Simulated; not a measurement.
# Se5In2Cd2, PBE: a self-consistent calculation at fixed positions

Program: an electronic-structure code (development build), plane waves with its own PAW datasets. The cell is a known structure type with other elements put in, then strained and with its atoms displaced. It was generated, and needn't be a real material.

## Input

Lengths are in Å, energies in eV and positions fractional. Keys for the starting density, mixing and convergence are left out.

```yaml
crystal:
  lattice:
    - [4.103518, -0.000767, -0.000901]
    - [-2.052423, 3.551338, 0.001626]
    - [-2.05559, 1.189473, 16.428769]
  atoms:
    - { symbol: Se, position: [0.589088, 0.346375, 0.849474] }
    - { symbol: Se, position: [0.414764, 0.490302, 0.409856] }
    - { symbol: Se, position: [0.745929, 0.241179, 0.222103] }
    - { symbol: Se, position: [0.037803, 0.004694, 0.014507] }
    - { symbol: Se, position: [0.853813, 0.12941, 0.593542] }
    - { symbol: In, position: [0.145278, 0.905159, 0.302723] }
    - { symbol: In, position: [0.851164, 0.982284, 0.768423] }
    - { symbol: Cd, position: [0.78433, 0.367232, 0.074291] }
    - { symbol: Cd, position: [0.433444, 0.448979, 0.562028] }
kpoints:
  mp_grid: { grid: [5, 5, 2], shift: [0.5, 0.5, 0.5] }
magnetization:
  spin_polarized: false
scf:
  occupations: { method: fermi_dirac }
  lower_state_search: "off"
hamiltonian:
  pseudopotentials: { kind: paw }
  xc: pbe
basis:
  ecutwfc: 420
```

## Result

- Free energy: -55052.0776 eV per cell, -6116.8975 eV per atom (its zero depends on the PAW datasets)
- Energy extrapolated to zero smearing: -55052.0625 eV per cell
- Valence electrons: 146
- k-points at the start of the run: 25
- Spin: not polarised

Electrons near each atom are the smooth valence density's integral over a sphere (radii in Å: Se 1.40, In 1.40, Cd 1.40). The spheres may overlap, only waves up to 11 Å⁻¹ are summed, and the values aren't ionic charges.

| Atom | Electrons |
|---|---|
| Se 1 | 14.89 |
| Se 2 | 15.01 |
| Se 3 | 15.12 |
| Se 4 | 15.10 |
| Se 5 | 15.40 |
| In 6 | 11.32 |
| In 7 | 11.35 |
| Cd 8 | 18.96 |
| Cd 9 | 19.21 |

Long-wave Fourier components of the smooth valence density, as its integral over the cell times exp(-iG·r), in electrons:

| h k l | d, Å | Re | Im |
|---|---|---|---|
| 0 0 1 | 16.428 | -2.00 | -4.71 |
| 0 0 2 | 8.214 | 11.9 | -12.0 |
| 0 0 3 | 5.476 | -0.85 | 6.89 |
| 0 0 4 | 4.107 | 0.47 | -47.4 |
| 1 -1 -1 | 3.545 | -10.1 | -49.4 |
| 1 0 0 | 3.543 | -1.79 | 27.6 |
| 0 1 0 | 3.542 | -6.31 | -41.6 |
| 1 -1 0 | 3.517 | 17.3 | -4.87 |
| 1 0 -1 | 3.516 | 29.0 | 27.4 |
| 0 1 1 | 3.515 | 15.2 | -2.60 |
| 1 -1 -2 | 3.415 | 7.32 | -10.2 |
| 1 0 1 | 3.413 | 15.7 | 15.4 |
| 0 1 -1 | 3.412 | 12.9 | -11.6 |
| 1 -1 1 | 3.342 | -32.8 | -7.11 |

This state isn't known to be the ground state.
